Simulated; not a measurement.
# Au4Tm2In2, PBE: a self-consistent calculation at fixed positions

Program: an electronic-structure code (development build), plane waves with its own PAW datasets. The cell is strained, with displaced atoms. It was generated, and needn't be a real material.

## Input

Lengths are in Å, energies in eV and positions fractional. Keys for the starting density, mixing and convergence are left out.

```yaml
crystal:
  lattice:
    - [-3.291534, 0.022359, 3.361054]
    - [3.328143, -0.039351, 3.397663]
    - [-0.06171, 6.727712, -0.016992]
  atoms:
    - { symbol: Au, position: [0.024585, 0.46904, 0.272152] }
    - { symbol: Au, position: [0.467957, 0.018768, 0.777284] }
    - { symbol: Au, position: [0.001183, 0.497, 0.760622] }
    - { symbol: Au, position: [0.481649, 0.982464, 0.244827] }
    - { symbol: Tm, position: [0.978563, 0.024384, 0.492383], spin: 2.0 }
    - { symbol: Tm, position: [0.466015, 0.499486, 0.006843], spin: -2.0 }
    - { symbol: In, position: [0.010366, 0.005968, 0.994477] }
    - { symbol: In, position: [0.487727, 0.498837, 0.513873] }
kpoints:
  mp_grid: { grid: [4, 4, 3], shift: [0.5, 0.0, 0.5] }
magnetization:
  spin_polarized: true
scf:
  occupations: { method: methfessel_paxton, width: 0.0222 }
hamiltonian:
  pseudopotentials: { kind: paw }
  xc: pbe
basis:
  ecutwfc: 420
```

## Result

- Free energy: -89619.4126 eV per cell, -11202.4266 eV per atom (its zero depends on the PAW datasets)
- Energy extrapolated to zero smearing: -89619.4126 eV per cell
- Valence electrons: 148
- k-points at the start of the run: 24
- Spin: collinear
- Total spin moment of the cell: about -0.1 μB

Electrons near each atom are the smooth valence density's integral over a sphere (radii in Å: Au 1.40, Tm 1.40, In 1.40). The spheres may overlap, only waves up to 11 Å⁻¹ are summed, and the values aren't ionic charges. The spin moments are the program's own, from other spheres that don't overlap.

| Atom | Electrons | Spin moment, μB |
|---|---|---|
| Au 1 | 18.06 | 0.00 |
| Au 2 | 18.04 | 0.00 |
| Au 3 | 18.03 | 0.00 |
| Au 4 | 18.00 | 0.00 |
| Tm 5 | 21.07 | 1.39 |
| Tm 6 | 21.12 | -1.40 |
| In 7 | 11.67 | 0.00 |
| In 8 | 11.58 | 0.00 |

Long-wave Fourier components of the smooth valence density, as the integral over the cell of the density times exp(-iG·r), in electrons:

| h k l | d, Å | Re | Im |
|---|---|---|---|
| 0 0 1 | 6.727 | 2.29 | -0.63 |
| 0 1 0 | 4.755 | -0.15 | -6.88 |
| 1 0 0 | 4.703 | 0.49 | -10.3 |
| 0 1 -1 | 3.914 | -14.1 | 3.70 |
| 1 0 1 | 3.872 | -21.6 | -6.25 |
| 0 1 1 | 3.852 | -12.8 | 1.39 |
| 1 0 -1 | 3.837 | -19.9 | -6.39 |
| 1 1 0 | 3.379 | -1.45 | -1.48 |
| 0 0 2 | 3.363 | -0.23 | 8.07 |
| 1 -1 0 | 3.309 | -0.85 | 9.21 |
| 1 1 -1 | 3.026 | 0.03 | 2.80 |
| 1 1 1 | 3.014 | -3.79 | 1.42 |
| 1 -1 1 | 2.991 | 6.38 | -3.57 |
| 1 -1 -1 | 2.948 | -8.64 | -2.52 |

This state isn't known to be the ground state. An open f shell has many self-consistent states, and a run often ends in a higher one.
